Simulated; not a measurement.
# S2F2Tb2O4IPrBi2, PBE: a self-consistent calculation at fixed positions

Program: an electronic-structure code (development build), plane waves with its own PAW datasets. The cell is a stack of two films. It was generated, and needn't be a real material.

## Input

Lengths are in Å, energies in eV and positions fractional. Keys for the starting density, mixing and convergence are left out.

```yaml
crystal:
  lattice:
    - [3.709057, 0.040134, -0.026746]
    - [0.040134, 3.896783, 0.001187]
    - [-0.119341, 0.005295, 17.51264]
  atoms:
    - { symbol: S, position: [0.033869, 0.557188, 0.042347] }
    - { symbol: S, position: [0.595624, 0.081358, 0.321709] }
    - { symbol: F, position: [0.563447, 0.535755, 0.188081] }
    - { symbol: F, position: [0.050164, 0.101707, 0.178238] }
    - { symbol: Tb, position: [0.056333, 0.537357, 0.278333] }
    - { symbol: Tb, position: [0.554421, 0.014821, 0.100285] }
    - { symbol: O, position: [0.704214, 0.271984, 0.546121] }
    - { symbol: O, position: [0.189756, 0.805039, 0.548476] }
    - { symbol: O, position: [0.692512, 0.255542, 0.708652] }
    - { symbol: O, position: [0.201524, 0.813722, 0.713473] }
    - { symbol: I, position: [0.1733, 0.294675, 0.921465] }
    - { symbol: Pr, position: [0.158251, 0.327506, 0.631272] }
    - { symbol: Bi, position: [0.720939, 0.735211, 0.479246] }
    - { symbol: Bi, position: [0.658409, 0.76605, 0.786328] }
kpoints:
  mp_grid: { grid: [5, 5, 1], shift: [0.5, 0.0, 0.5] }
magnetization:
  spin_polarized: false
scf:
  occupations: { method: fermi_dirac }
  lower_state_search: "off"
hamiltonian:
  pseudopotentials: { kind: paw }
  xc: pbe
basis:
  ecutwfc: 420
```

## Result

- Free energy: -64820.4909 eV per cell, -4630.0351 eV per atom (its zero depends on the PAW datasets)
- Energy extrapolated to zero smearing: -64819.4407 eV per cell
- Valence electrons: 148
- k-points at the start of the run: 13
- Spin: not polarised

Electrons near each atom are the smooth valence density's integral over a sphere (radii in Å: S 1.32, F 0.96, Tb 1.40, O 0.95, I 1.40, Pr 1.40, Bi 1.40). The spheres may overlap, only waves up to 11 Å⁻¹ are summed, and the values aren't ionic charges.

| Atom | Electrons |
|---|---|
| S 1 | 5.48 |
| S 2 | 5.43 |
| F 3 | 6.73 |
| F 4 | 6.74 |
| Tb 5 | 16.87 |
| Tb 6 | 16.86 |
| O 7 | 5.70 |
| O 8 | 5.69 |
| O 9 | 5.67 |
| O 10 | 5.69 |
| I 11 | 15.14 |
| Pr 12 | 10.56 |
| Bi 13 | 12.79 |
| Bi 14 | 12.70 |

Long-wave Fourier components of the smooth valence density, as its integral over the cell times exp(-iG·r), in electrons:

| h k l | d, Å | Re | Im |
|---|---|---|---|
| 0 0 1 | 17.511 | 1.21 | -4.28 |
| 0 0 2 | 8.756 | -10.8 | -20.0 |
| 0 0 3 | 5.837 | -10.4 | 7.15 |
| 0 0 4 | 4.378 | 10.9 | -4.33 |
| 0 1 0 | 3.896 | -4.88 | -0.53 |
| 0 1 1 | 3.804 | 9.22 | -9.97 |
| 0 1 -1 | 3.803 | 5.90 | -16.1 |
| 1 0 0 | 3.708 | 3.31 | 2.39 |
| 1 0 -1 | 3.638 | -8.20 | -7.22 |
| 1 0 1 | 3.618 | -1.68 | -12.2 |
| 0 1 2 | 3.561 | 2.65 | -17.9 |
| 0 1 -2 | 3.558 | 14.5 | 8.18 |
| 0 0 5 | 3.502 | -29.2 | 9.45 |
| 1 0 -2 | 3.432 | -5.49 | -8.98 |

This state isn't known to be the ground state.
